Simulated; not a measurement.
# Zn2Al4O8, a composed functional: a self-consistent calculation at fixed positions

Program: an electronic-structure code (development build), plane waves with its own PAW datasets. The cell matches entry 9006223 of the Crystallography Open Database, at 1.044 times its volume per atom.

## Input

Lengths are in Å, energies in eV and positions fractional. Keys for the starting density, mixing and convergence are left out.

```yaml
crystal:
  lattice:
    - [0.0, 4.10130505, 4.10130505]
    - [4.10130505, 0.0, 4.10130505]
    - [4.10130505, 4.10130505, 0.0]
  atoms:
    - { symbol: Zn, position: [0.125, 0.125, 0.125] }
    - { symbol: Zn, position: [0.875, 0.875, 0.875] }
    - { symbol: Al, position: [0.5, 0.5, 0.5] }
    - { symbol: Al, position: [0.0, 0.5, 0.5] }
    - { symbol: Al, position: [0.5, 0.5, 0.0] }
    - { symbol: Al, position: [0.5, 0.0, 0.5] }
    - { symbol: O, position: [0.2642, 0.2642, 0.2642] }
    - { symbol: O, position: [0.2926, 0.7358, 0.7358] }
    - { symbol: O, position: [0.2642, 0.2642, 0.7074] }
    - { symbol: O, position: [0.7358, 0.2926, 0.7358] }
    - { symbol: O, position: [0.7074, 0.2642, 0.2642] }
    - { symbol: O, position: [0.7358, 0.7358, 0.7358] }
    - { symbol: O, position: [0.2642, 0.7074, 0.2642] }
    - { symbol: O, position: [0.7358, 0.7358, 0.2926] }
kpoints:
  mp_grid: { grid: [4, 4, 4], shift: [0.0, 0.0, 0.0] }
magnetization:
  spin_polarized: false
scf:
  occupations: { method: gaussian, width: 0.0321 }
  lower_state_search: "off"
hamiltonian:
  pseudopotentials: { kind: paw }
  xc:
    exchange: { pbe: { weight: 1.0, kappa: 1.181, mu: 0.165 } }
    correlation: pbe
basis:
  ecutwfc: 420
```

## Result

- Free energy: -13241.7404 eV per cell, -945.8386 eV per atom (its zero depends on the PAW datasets)
- Energy extrapolated to zero smearing: -13241.7404 eV per cell
- Valence electrons: 84
- k-points at the start of the run: 8
- Spin: not polarised

Electrons near each atom are the smooth valence density's integral over a sphere (radii in Å: Zn 1.40, Al 1.40, O 0.95). The spheres may overlap, only waves up to 11 Å⁻¹ are summed, and the values aren't ionic charges.

| Atom | Electrons |
|---|---|
| Zn 1 | 11.76 |
| Zn 2 | 11.76 |
| Al 3 | 3.58 |
| Al 4 | 3.58 |
| Al 5 | 3.58 |
| Al 6 | 3.58 |
| O 7 | 5.82 |
| O 8 | 5.82 |
| O 9 | 5.82 |
| O 10 | 5.82 |
| O 11 | 5.82 |
| O 12 | 5.82 |
| O 13 | 5.82 |
| O 14 | 5.82 |

Long-wave Fourier components of the smooth valence density, as its integral over the cell times exp(-iG·r), in electrons:

| h k l | d, Å | Re | Im |
|---|---|---|---|
| 0 0 1 | 4.736 | 5.60 | 0.00 |
| 0 1 0 | 4.736 | 5.60 | 0.00 |
| 1 0 0 | 4.736 | 5.60 | 0.00 |
| 1 1 1 | 4.736 | -5.60 | 0.00 |
| 0 1 -1 | 2.900 | 17.6 | 0.00 |
| 1 0 -1 | 2.900 | 17.6 | 0.00 |
| 1 1 2 | 2.900 | -17.6 | 0.00 |
| 1 2 1 | 2.900 | -17.6 | 0.00 |
| 1 -1 0 | 2.900 | 17.6 | 0.00 |
| 2 1 1 | 2.900 | -17.6 | 0.00 |
| 0 1 2 | 2.473 | -9.44 | 0.00 |
| 0 2 1 | 2.473 | -9.44 | 0.00 |
| 1 0 2 | 2.473 | -9.44 | 0.00 |
| 1 1 -1 | 2.473 | 9.44 | 0.00 |

This state isn't known to be the ground state.
